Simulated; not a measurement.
# Re2Mn2O8Ni, BLYP: a self-consistent calculation at fixed positions

Program: an electronic-structure code (development build), plane waves with its own PAW datasets. The cell is a crystal's, with a point defect. It was generated, and needn't be a real material.

## Input

Lengths are in Å, energies in eV and positions fractional. Keys for the starting density, mixing and convergence are left out.

```yaml
crystal:
  lattice:
    - [4.916076, -0.052825, 0.023764]
    - [-0.06195, 5.792714, 0.051573]
    - [-0.225504, 0.049162, 5.018872]
  atoms:
    - { symbol: Re, position: [0.9881, 0.16168, 0.272392], spin: 2.0 }
    - { symbol: Re, position: [0.999215, 0.857066, 0.749121], spin: 2.0 }
    - { symbol: Mn, position: [0.520818, 0.673269, 0.257702], spin: 4.5 }
    - { symbol: Mn, position: [0.511808, 0.303185, 0.764771], spin: 4.5 }
    - { symbol: O, position: [0.202071, 0.107972, 0.913456] }
    - { symbol: O, position: [0.810948, 0.102231, 0.542917] }
    - { symbol: O, position: [0.772026, 0.907428, 0.060807] }
    - { symbol: O, position: [0.205492, 0.901438, 0.42581] }
    - { symbol: O, position: [0.262823, 0.367544, 0.410246] }
    - { symbol: O, position: [0.74043, 0.354144, 0.104046] }
    - { symbol: O, position: [0.73539, 0.625575, 0.605334] }
    - { symbol: O, position: [0.250762, 0.613197, 0.877715] }
    - { symbol: Ni, position: [0.035079, 0.687805, 0.180516], spin: 2.0 }
kpoints:
  mp_grid: { grid: [4, 3, 4], shift: [0.0, 0.0, 0.0] }
magnetization:
  spin_polarized: true
scf:
  occupations: { method: fermi_dirac }
hamiltonian:
  pseudopotentials: { kind: paw }
  xc: blyp
total_charge: -2
basis:
  ecutwfc: 420
```

## Result

- Free energy: -39968.9786 eV per cell, -3074.5368 eV per atom (its zero depends on the PAW datasets)
- Energy extrapolated to zero smearing: -39968.8747 eV per cell
- Valence electrons: 128
- k-points at the start of the run: 26
- Spin: collinear
- Total spin moment of the cell: about 6.4 μB

Electrons near each atom are the smooth valence density's integral over a sphere (radii in Å: Re 1.40, Mn 1.40, O 0.95, Ni 1.38). The spheres may overlap, only waves up to 11 Å⁻¹ are summed, and the values aren't ionic charges. The spin moments are the program's own, from other spheres that don't overlap.

| Atom | Electrons | Spin moment, μB |
|---|---|---|
| Re 1 | 15.35 | -0.49 |
| Re 2 | 14.73 | -0.48 |
| Mn 3 | 14.51 | 3.58 |
| Mn 4 | 14.40 | 3.62 |
| O 5 | 5.84 | -0.02 |
| O 6 | 6.10 | -0.02 |
| O 7 | 5.87 | 0.03 |
| O 8 | 5.90 | 0.00 |
| O 9 | 5.76 | -0.02 |
| O 10 | 5.83 | -0.03 |
| O 11 | 5.75 | -0.01 |
| O 12 | 5.74 | 0.04 |
| Ni 13 | 18.55 | 0.21 |

Long-wave Fourier components of the smooth valence density, as its integral over the cell times exp(-iG·r), in electrons:

| h k l | d, Å | Re | Im |
|---|---|---|---|
| 0 1 0 | 5.791 | -0.03 | 12.2 |
| 0 0 1 | 5.019 | 4.67 | -13.7 |
| 1 0 0 | 4.911 | 17.9 | -0.07 |
| 0 1 1 | 3.828 | 10.5 | 11.5 |
| 1 -1 0 | 3.784 | 17.2 | -11.5 |
| 0 1 -1 | 3.759 | -16.4 | -1.13 |
| 1 1 0 | 3.708 | 22.7 | 14.2 |
| 1 0 -1 | 3.582 | 3.44 | 11.8 |
| 1 0 1 | 3.443 | 3.58 | -12.7 |
| 1 -1 -1 | 3.086 | -27.1 | -13.3 |
| 1 1 -1 | 3.009 | 16.7 | 7.00 |
| 1 -1 1 | 2.962 | 14.0 | 0.20 |
| 1 1 1 | 2.957 | -19.3 | 10.5 |
| 0 2 0 | 2.896 | -24.2 | -11.3 |

This state isn't known to be the ground state.
